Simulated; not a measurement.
# Y4Sb4K3S16, r2SCAN: a self-consistent calculation at fixed positions

Program: an electronic-structure code (development build), plane waves with its own PAW datasets. The cell is a crystal's, with a point defect. It was generated, and needn't be a real material.

## Input

Lengths are in Å, energies in eV and positions fractional. Keys for the starting density, mixing and convergence are left out.

```yaml
crystal:
  lattice:
    - [9.401712, 0.452202, -8.255248]
    - [0.134975, 6.952802, -0.216789]
    - [3.945357, -0.190911, 8.326095]
  atoms:
    - { symbol: "Y", position: [0.326339, 0.478369, 0.890186] }
    - { symbol: "Y", position: [0.827389, 0.485699, 0.402207] }
    - { symbol: "Y", position: [0.162173, 0.979624, 0.620526] }
    - { symbol: "Y", position: [0.667651, 0.987828, 0.107048] }
    - { symbol: Sb, position: [0.052415, 0.510617, 0.709177] }
    - { symbol: Sb, position: [0.553986, 0.528914, 0.248752] }
    - { symbol: Sb, position: [0.448548, 0.005277, 0.775983] }
    - { symbol: Sb, position: [0.946018, 0.020362, 0.276699] }
    - { symbol: K, position: [0.097862, 0.50661, 0.169086] }
    - { symbol: K, position: [0.398215, 0.000473, 0.346422] }
    - { symbol: K, position: [0.88763, 0.003111, 0.836422] }
    - { symbol: S, position: [0.371809, 0.529262, 0.222782] }
    - { symbol: S, position: [0.875748, 0.514654, 0.710338] }
    - { symbol: S, position: [0.12945, 0.013113, 0.292316] }
    - { symbol: S, position: [0.618802, 0.0255, 0.785879] }
    - { symbol: S, position: [0.153119, 0.746907, 0.866272] }
    - { symbol: S, position: [0.661532, 0.737345, 0.352465] }
    - { symbol: S, position: [0.353214, 0.252191, 0.635049] }
    - { symbol: S, position: [0.848979, 0.256907, 0.129291] }
    - { symbol: S, position: [0.154238, 0.243386, 0.847661] }
    - { symbol: S, position: [0.643959, 0.271849, 0.333782] }
    - { symbol: S, position: [0.352208, 0.742422, 0.662741] }
    - { symbol: S, position: [0.854068, 0.73748, 0.156567] }
    - { symbol: S, position: [0.05659, 0.567272, 0.486163] }
    - { symbol: S, position: [0.563569, 0.581975, 0.991567] }
    - { symbol: S, position: [0.431057, 0.080581, 0.012135] }
    - { symbol: S, position: [0.924093, 0.067227, 0.509655] }
kpoints:
  mp_grid: { grid: [2, 3, 2], shift: [0.5, 0.0, 0.0] }
magnetization:
  spin_polarized: false
scf:
  occupations: { method: cold, width: 0.1573 }
  lower_state_search: "off"
hamiltonian:
  pseudopotentials: { kind: paw }
  xc: r2scan
total_charge: 1
basis:
  ecutwfc: 500
```

## Result

- Free energy: -60587.1808 eV per cell, -2243.9697 eV per atom (its zero depends on the PAW datasets)
- Energy extrapolated to zero smearing: -60587.1719 eV per cell
- Valence electrons: 226
- k-points at the start of the run: 6
- Spin: not polarised

Electrons near each atom are the smooth valence density's integral over a sphere (radii in Å: Y 1.40, Sb 1.40, K 1.40, S 1.32). The spheres may overlap, only waves up to 11 Å⁻¹ are summed, and the values aren't ionic charges.

| Atom | Electrons |
|---|---|
| Y 1 | 8.70 |
| Y 2 | 8.80 |
| Y 3 | 8.70 |
| Y 4 | 8.67 |
| Sb 5 | 13.68 |
| Sb 6 | 13.89 |
| Sb 7 | 13.68 |
| Sb 8 | 13.56 |
| K 9 | 7.79 |
| K 10 | 7.79 |
| K 11 | 7.79 |
| S 12 | 5.42 |
| S 13 | 5.45 |
| S 14 | 5.40 |
| S 15 | 5.53 |
| S 16 | 5.43 |
| S 17 | 5.73 |
| S 18 | 5.43 |
| S 19 | 5.44 |
| S 20 | 5.42 |
| S 21 | 5.65 |
| S 22 | 5.41 |
| S 23 | 5.36 |
| S 24 | 5.58 |
| S 25 | 5.27 |
| S 26 | 5.42 |
| S 27 | 5.45 |

Long-wave Fourier components of the smooth valence density, as its integral over the cell times exp(-iG·r), in electrons:

| h k l | d, Å | Re | Im |
|---|---|---|---|
| 1 0 0 | 12.014 | 6.55 | -3.87 |
| 0 0 1 | 8.858 | 0.74 | -6.58 |
| 1 0 -1 | 8.293 | -58.9 | -3.81 |
| 0 1 0 | 6.938 | 5.82 | 1.35 |
| 1 0 1 | 6.349 | 17.1 | 6.25 |
| 1 1 0 | 6.178 | -6.33 | 2.30 |
| 2 0 0 | 6.007 | 28.2 | 7.91 |
| 1 -1 0 | 5.852 | -6.56 | 4.67 |
| 2 0 -1 | 5.755 | 4.25 | -1.31 |
| 0 1 -1 | 5.521 | -0.92 | -8.48 |
| 1 1 -1 | 5.496 | 7.99 | 54.6 |
| 0 1 1 | 5.405 | 2.09 | 7.70 |
| 1 -1 -1 | 5.162 | 4.27 | 55.1 |
| 1 1 1 | 4.725 | -10.9 | -9.62 |

This state isn't known to be the ground state.
